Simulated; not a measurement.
# Mn2Sb2S4Br2, a composed functional: a self-consistent calculation at fixed positions

Program: an electronic-structure code (development build), plane waves with its own PAW datasets. The cell is disordered. It was generated, and needn't be a real material.

## Input

Lengths are in Å, energies in eV and positions fractional. Keys for the starting density, mixing and convergence are left out.

```yaml
crystal:
  lattice:
    - [6.018434, 0.665403, 0.97851]
    - [-0.039818, 6.217359, -2.054471]
    - [-1.083113, 0.46806, 6.334141]
  atoms:
    - { symbol: Mn, position: [0.079114, 0.326609, 0.522389] }
    - { symbol: Sb, position: [0.64155, 0.02096, 0.8005] }
    - { symbol: Sb, position: [0.078255, 0.0206, 0.063692] }
    - { symbol: S, position: [0.46152, 0.379389, 0.125532] }
    - { symbol: S, position: [0.5129, 0.154412, 0.415008] }
    - { symbol: Br, position: [0.657649, 0.756202, 0.260211] }
    - { symbol: Br, position: [0.020718, 0.485272, 0.114458] }
    - { symbol: S, position: [0.293347, 0.634179, 0.850455] }
    - { symbol: S, position: [0.660363, 0.511014, 0.655111] }
    - { symbol: Mn, position: [0.109805, 0.835823, 0.512117] }
kpoints:
  mp_grid: { grid: [3, 3, 3], shift: [0.0, 0.0, 0.5] }
magnetization:
  spin_polarized: false
scf:
  occupations: { method: fermi_dirac }
  lower_state_search: "off"
hamiltonian:
  pseudopotentials: { kind: paw }
  xc: { exchange: { b88: 0.78, rpw86: 0.22 }, correlation: pbe }
basis:
  ecutwfc: 420
```

## Result

- Free energy: -30062.1495 eV per cell, -3006.2149 eV per atom (its zero depends on the PAW datasets)
- Energy extrapolated to zero smearing: -30061.7509 eV per cell
- Valence electrons: 98
- k-points at the start of the run: 14
- Spin: not polarised

Electrons near each atom are the smooth valence density's integral over a sphere (radii in Å: Mn 1.40, Sb 1.40, S 1.32, Br 1.40). The spheres may overlap, only waves up to 11 Å⁻¹ are summed, and the values aren't ionic charges.

| Atom | Electrons |
|---|---|
| Mn 1 | 13.74 |
| Sb 2 | 12.76 |
| Sb 3 | 12.83 |
| S 4 | 4.99 |
| S 5 | 4.98 |
| Br 6 | 5.95 |
| Br 7 | 5.99 |
| S 8 | 5.03 |
| S 9 | 4.99 |
| Mn 10 | 13.70 |

Long-wave Fourier components of the smooth valence density, as its integral over the cell times exp(-iG·r), in electrons:

| h k l | d, Å | Re | Im |
|---|---|---|---|
| 0 1 0 | 6.352 | 11.8 | -2.05 |
| 0 0 1 | 6.257 | -7.75 | 2.87 |
| 1 0 0 | 6.127 | 14.4 | -8.39 |
| 0 1 -1 | 5.109 | 7.08 | -3.88 |
| 1 1 0 | 4.520 | 1.93 | 3.17 |
| 1 0 1 | 4.402 | -14.2 | -1.09 |
| 1 0 -1 | 4.353 | -2.77 | 12.2 |
| 1 -1 0 | 4.307 | 1.27 | 2.47 |
| 0 1 1 | 4.005 | 5.77 | 4.28 |
| 1 1 -1 | 3.982 | 13.2 | 1.46 |
| 1 -1 1 | 3.868 | -1.99 | -8.92 |
| 1 1 1 | 3.412 | -1.51 | 1.90 |
| 1 -1 -1 | 3.296 | 14.2 | 14.4 |
| 0 2 0 | 3.176 | 8.28 | 11.2 |

This state isn't known to be the ground state.
